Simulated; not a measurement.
# YO6Ba2Nb, PBE: a self-consistent calculation at fixed positions

Program: an electronic-structure code (development build), plane waves with its own PAW datasets. The cell is a slab in vacuum. It was generated, and needn't be a real material.

## Input

Lengths are in Å, energies in eV and positions fractional. Keys for the starting density, mixing and convergence are left out.

```yaml
crystal:
  lattice:
    - [5.945009, 0.0, 0.0]
    - [-0.041935, -6.086178, 0.0]
    - [0.0, 0.0, 14.681021]
  atoms:
    - { symbol: "Y", position: [0.115593, 0.860979, 0.06068] }
    - { symbol: O, position: [0.091252, 0.879641, 0.22568] }
    - { symbol: O, position: [0.383752, 0.142673, 0.078831] }
    - { symbol: O, position: [0.5897, 0.393312, 0.211957] }
    - { symbol: O, position: [0.853699, 0.635992, 0.067062] }
    - { symbol: O, position: [0.397624, 0.622994, 0.068936] }
    - { symbol: O, position: [0.855527, 0.143857, 0.05894] }
    - { symbol: Ba, position: [0.591158, 0.87656, 0.211432] }
    - { symbol: Ba, position: [0.114841, 0.387185, 0.223885] }
    - { symbol: Nb, position: [0.632394, 0.372186, 0.077894] }
kpoints:
  mp_grid: { grid: [3, 3, 1], shift: [0.0, 0.5, 0.0] }
magnetization:
  spin_polarized: false
scf:
  occupations: { method: fermi_dirac }
  lower_state_search: "off"
hamiltonian:
  pseudopotentials: { kind: paw }
  xc: pbe
basis:
  ecutwfc: 420
```

## Result

- Free energy: -23715.8158 eV per cell, -2371.5816 eV per atom (its zero depends on the PAW datasets)
- Energy extrapolated to zero smearing: -23715.8158 eV per cell
- Valence electrons: 80
- k-points at the start of the run: 5
- Spin: not polarised

Electrons near each atom are the smooth valence density's integral over a sphere (radii in Å: Y 1.40, O 0.95, Ba 1.40, Nb 1.40). The spheres may overlap, only waves up to 11 Å⁻¹ are summed, and the values aren't ionic charges.

| Atom | Electrons |
|---|---|
| Y 1 | 9.02 |
| O 2 | 5.50 |
| O 3 | 5.64 |
| O 4 | 5.60 |
| O 5 | 5.68 |
| O 6 | 5.64 |
| O 7 | 5.65 |
| Ba 8 | 7.33 |
| Ba 9 | 7.30 |
| Nb 10 | 11.65 |

Long-wave Fourier components of the smooth valence density, as the integral over the cell of the density times exp(-iG·r), in electrons:

| h k l | d, Å | Re | Im |
|---|---|---|---|
| 0 0 1 | 14.681 | 48.9 | -50.0 |
| 0 0 2 | 7.340 | 2.69 | -44.6 |
| 0 1 0 | 6.086 | -3.02 | -0.70 |
| 1 0 0 | 5.945 | -3.08 | 2.88 |
| 0 1 1 | 5.622 | -2.63 | 1.16 |
| 0 1 -1 | 5.622 | -1.62 | -2.99 |
| 1 0 1 | 5.510 | -2.08 | 6.22 |
| 1 0 -1 | 5.510 | -3.38 | 1.27 |
| 0 0 3 | 4.894 | -3.07 | -18.4 |
| 0 1 2 | 4.685 | -1.98 | 2.27 |
| 0 1 -2 | 4.685 | 1.50 | -3.30 |
| 1 0 2 | 4.620 | 3.47 | 8.24 |
| 1 0 -2 | 4.620 | -3.42 | -1.65 |
| 1 -1 0 | 4.268 | 1.26 | -15.5 |

This state isn't known to be the ground state.
